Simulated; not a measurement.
# Au3Y3In3, PBEsol: a self-consistent calculation at fixed positions

Program: an electronic-structure code (development build), plane waves with its own PAW datasets. The cell is a slab in vacuum. It was generated, and needn't be a real material.

## Input

Lengths are in Å, energies in eV and positions fractional. Keys for the starting density, mixing and convergence are left out.

```yaml
crystal:
  lattice:
    - [7.13152, 0.0, 0.0]
    - [3.04177, 6.697835, 0.0]
    - [0.0, 0.0, 15.704365]
  atoms:
    - { symbol: Au, position: [0.324915, 0.32979, 0.072725] }
    - { symbol: Au, position: [0.649804, 0.663676, 0.057216] }
    - { symbol: "Y", position: [0.585566, 0.389867, 0.190001] }
    - { symbol: "Y", position: [0.413116, 0.005058, 0.184489] }
    - { symbol: "Y", position: [0.004967, 0.587394, 0.190887] }
    - { symbol: Au, position: [0.992018, 0.990177, 0.19207] }
    - { symbol: In, position: [0.229273, 0.755872, 0.056091] }
    - { symbol: In, position: [0.754992, 0.989466, 0.063066] }
    - { symbol: In, position: [0.988801, 0.230679, 0.059807] }
kpoints:
  mp_grid: { grid: [3, 3, 1], shift: [0.0, 0.0, 0.0] }
magnetization:
  spin_polarized: false
scf:
  occupations: { method: fermi_dirac }
  lower_state_search: "off"
hamiltonian:
  pseudopotentials: { kind: paw }
  xc: pbesol
basis:
  ecutwfc: 420
```

## Result

- Free energy: -66981.1078 eV per cell, -7442.3453 eV per atom (its zero depends on the PAW datasets)
- Energy extrapolated to zero smearing: -66980.9073 eV per cell
- Valence electrons: 129
- k-points at the start of the run: 5
- Spin: not polarised

Electrons near each atom are the smooth valence density's integral over a sphere (radii in Å: Au 1.40, Y 1.40, In 1.40). The spheres may overlap, only waves up to 11 Å⁻¹ are summed, and the values aren't ionic charges.

| Atom | Electrons |
|---|---|
| Au 1 | 17.91 |
| Au 2 | 17.80 |
| Y 3 | 8.82 |
| Y 4 | 8.82 |
| Y 5 | 8.79 |
| Au 6 | 17.94 |
| In 7 | 11.46 |
| In 8 | 11.56 |
| In 9 | 11.49 |

Long-wave Fourier components of the smooth valence density, as its integral over the cell times exp(-iG·r), in electrons:

| h k l | d, Å | Re | Im |
|---|---|---|---|
| 0 0 1 | 15.704 | 88.3 | -75.5 |
| 0 0 2 | 7.852 | 16.4 | -81.6 |
| 0 1 0 | 6.698 | 7.62 | 0.16 |
| 1 0 0 | 6.493 | 5.98 | -0.04 |
| 0 1 1 | 6.161 | -0.89 | -7.94 |
| 0 1 -1 | 6.161 | 2.36 | 9.82 |
| 1 1 0 | 6.087 | 7.25 | 3.38 |
| 1 0 1 | 6.001 | -1.34 | -7.95 |
| 1 0 -1 | 6.001 | -0.25 | 7.85 |
| 1 1 1 | 5.675 | 5.49 | -7.61 |
| 1 1 -1 | 5.675 | -4.07 | 8.01 |
| 0 0 3 | 5.235 | -12.7 | -41.6 |
| 0 1 2 | 5.096 | -12.3 | -1.89 |
| 0 1 -2 | 5.096 | -8.07 | 7.31 |

This state isn't known to be the ground state.
